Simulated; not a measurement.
# Hg2Pd2, a composed functional: a self-consistent calculation at fixed positions

Program: an electronic-structure code (development build), plane waves with its own PAW datasets. The cell matches entry 1539166 of the Crystallography Open Database, at 1.009 times its volume per atom.

## Input

Lengths are in Å, energies in eV and positions fractional. Keys for the starting density, mixing and convergence are left out.

```yaml
crystal:
  lattice:
    - [4.283958, 0.0, 0.0]
    - [0.0, 4.283958, 0.0]
    - [0.0, 0.0, 3.717423]
  atoms:
    - { symbol: Hg, position: [0.0, 0.0, 0.0] }
    - { symbol: Pd, position: [0.0, 0.5, 0.5] }
    - { symbol: Pd, position: [0.5, 0.0, 0.5] }
    - { symbol: Hg, position: [0.5, 0.5, 0.0] }
kpoints:
  mp_grid: { grid: [4, 4, 5], shift: [0.5, 0.5, 0.0] }
magnetization:
  spin_polarized: false
scf:
  occupations: { method: fermi_dirac }
  lower_state_search: "off"
hamiltonian:
  pseudopotentials: { kind: paw }
  xc: { exchange: { slater: 0.24, pbe: 0.76 }, correlation: pbe }
basis:
  ecutwfc: 420
```

## Result

- Free energy: -41301.9806 eV per cell, -10325.4952 eV per atom (its zero depends on the PAW datasets)
- Energy extrapolated to zero smearing: -41301.9281 eV per cell
- Valence electrons: 76
- k-points at the start of the run: 9
- Spin: not polarised

Electrons near each atom are the smooth valence density's integral over a sphere (radii in Å: Hg 1.40, Pd 1.40). The spheres may overlap, only waves up to 11 Å⁻¹ are summed, and the values aren't ionic charges.

| Atom | Electrons |
|---|---|
| Hg 1 | 18.71 |
| Pd 2 | 17.26 |
| Pd 3 | 17.26 |
| Hg 4 | 18.71 |

Long-wave Fourier components of the smooth valence density, as its integral over the cell times exp(-iG·r), in electrons:

| h k l | d, Å | Re | Im |
|---|---|---|---|
| 0 0 1 | 3.717 | 2.11 | 0.00 |
| 1 1 0 | 3.029 | 1.68 | 0.00 |
| 1 -1 0 | 3.029 | 1.68 | 0.00 |
| 1 1 1 | 2.348 | 37.7 | 0.00 |
| 1 1 -1 | 2.348 | 37.7 | 0.00 |
| 1 -1 1 | 2.348 | 37.7 | 0.00 |
| 1 -1 -1 | 2.348 | 37.7 | 0.00 |
| 0 2 0 | 2.142 | 33.5 | 0.00 |
| 2 0 0 | 2.142 | 33.5 | 0.00 |
| 0 0 2 | 1.859 | 26.8 | 0.00 |
| 0 2 1 | 1.856 | 0.51 | 0.00 |
| 0 2 -1 | 1.856 | 0.51 | 0.00 |
| 2 0 1 | 1.856 | 0.51 | 0.00 |
| 2 0 -1 | 1.856 | 0.51 | 0.00 |

This state isn't known to be the ground state.
